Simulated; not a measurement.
# Os4Y2, r2SCAN with spin-orbit coupling: a self-consistent calculation at fixed positions

Program: an electronic-structure code (development build), plane waves with its own PAW datasets. The cell is a known structure type with other elements put in, then strained and with its atoms displaced. It was generated, and needn't be a real material.

## Input

Lengths are in Å, energies in eV and positions fractional. Keys for the starting density, mixing and convergence are left out.

```yaml
crystal:
  lattice:
    - [-0.136052, 3.812418, 3.753034]
    - [3.739696, -0.104987, 3.721969]
    - [3.644554, 3.686211, -0.009845]
  atoms:
    - { symbol: Os, position: [0.618302, 0.603864, 0.602728], spin: 2, spin_axis: [0.70308, 0.71111, -0.0019] }
    - { symbol: Os, position: [0.128766, 0.608487, 0.603061], spin: -2, spin_axis: [0.70308, 0.71111, -0.0019] }
    - { symbol: Os, position: [0.640187, 0.6276, 0.136217], spin: 2, spin_axis: [0.70308, 0.71111, -0.0019] }
    - { symbol: Os, position: [0.625297, 0.125353, 0.583814], spin: -2, spin_axis: [0.70308, 0.71111, -0.0019] }
    - { symbol: "Y", position: [0.987806, 0.947465, 0.03174] }
    - { symbol: "Y", position: [0.251869, 0.276916, 0.231939] }
kpoints:
  mp_grid: { grid: [4, 4, 4], shift: [0.0, 0.0, 0.0] }
magnetization:
  noncollinear: true
  spin_orbit: true
scf:
  occupations: { method: fermi_dirac }
hamiltonian:
  pseudopotentials: { kind: paw_fr }
  xc: r2scan
basis:
  ecutwfc: 500
```

## Result

- Free energy: -53202.4974 eV per cell, -8867.0829 eV per atom (its zero depends on the PAW datasets)
- Energy extrapolated to zero smearing: -53202.4069 eV per cell
- Valence electrons: 86
- k-points at the start of the run: 64
- Spin: spinor wavefunctions, with every site's spin moment under 0.01 μB

Electrons near each atom are the smooth valence density's integral over a sphere (radii in Å: Os 1.40, Y 1.40). The spheres may overlap, only waves up to 11 Å⁻¹ are summed, and the values aren't ionic charges.

| Atom | Electrons |
|---|---|
| Os 1 | 15.24 |
| Os 2 | 15.04 |
| Os 3 | 15.24 |
| Os 4 | 15.04 |
| Y 5 | 9.11 |
| Y 6 | 9.07 |

Long-wave Fourier components of the smooth valence density, as the integral over the cell of the density times exp(-iG·r), in electrons:

| h k l | d, Å | Re | Im |
|---|---|---|---|
| 1 0 0 | 4.462 | -9.50 | 10.5 |
| 0 1 0 | 4.413 | -13.1 | 10.2 |
| 0 0 1 | 4.269 | -13.6 | 2.61 |
| 1 1 1 | 4.254 | -9.20 | -7.71 |
| 1 0 1 | 3.796 | 5.42 | -1.17 |
| 0 1 1 | 3.755 | 3.75 | 1.56 |
| 1 1 0 | 3.742 | -0.59 | 4.10 |
| 1 -1 0 | 2.755 | 9.11 | -0.81 |
| 2 1 1 | 2.672 | 8.84 | -3.68 |
| 1 0 -1 | 2.665 | 8.46 | -0.68 |
| 0 1 -1 | 2.658 | 8.37 | 2.29 |
| 1 2 1 | 2.637 | 8.51 | -3.24 |
| 1 1 2 | 2.592 | 8.05 | 5.17 |
| 2 0 1 | 2.329 | 8.74 | 16.7 |

This state isn't known to be the ground state.
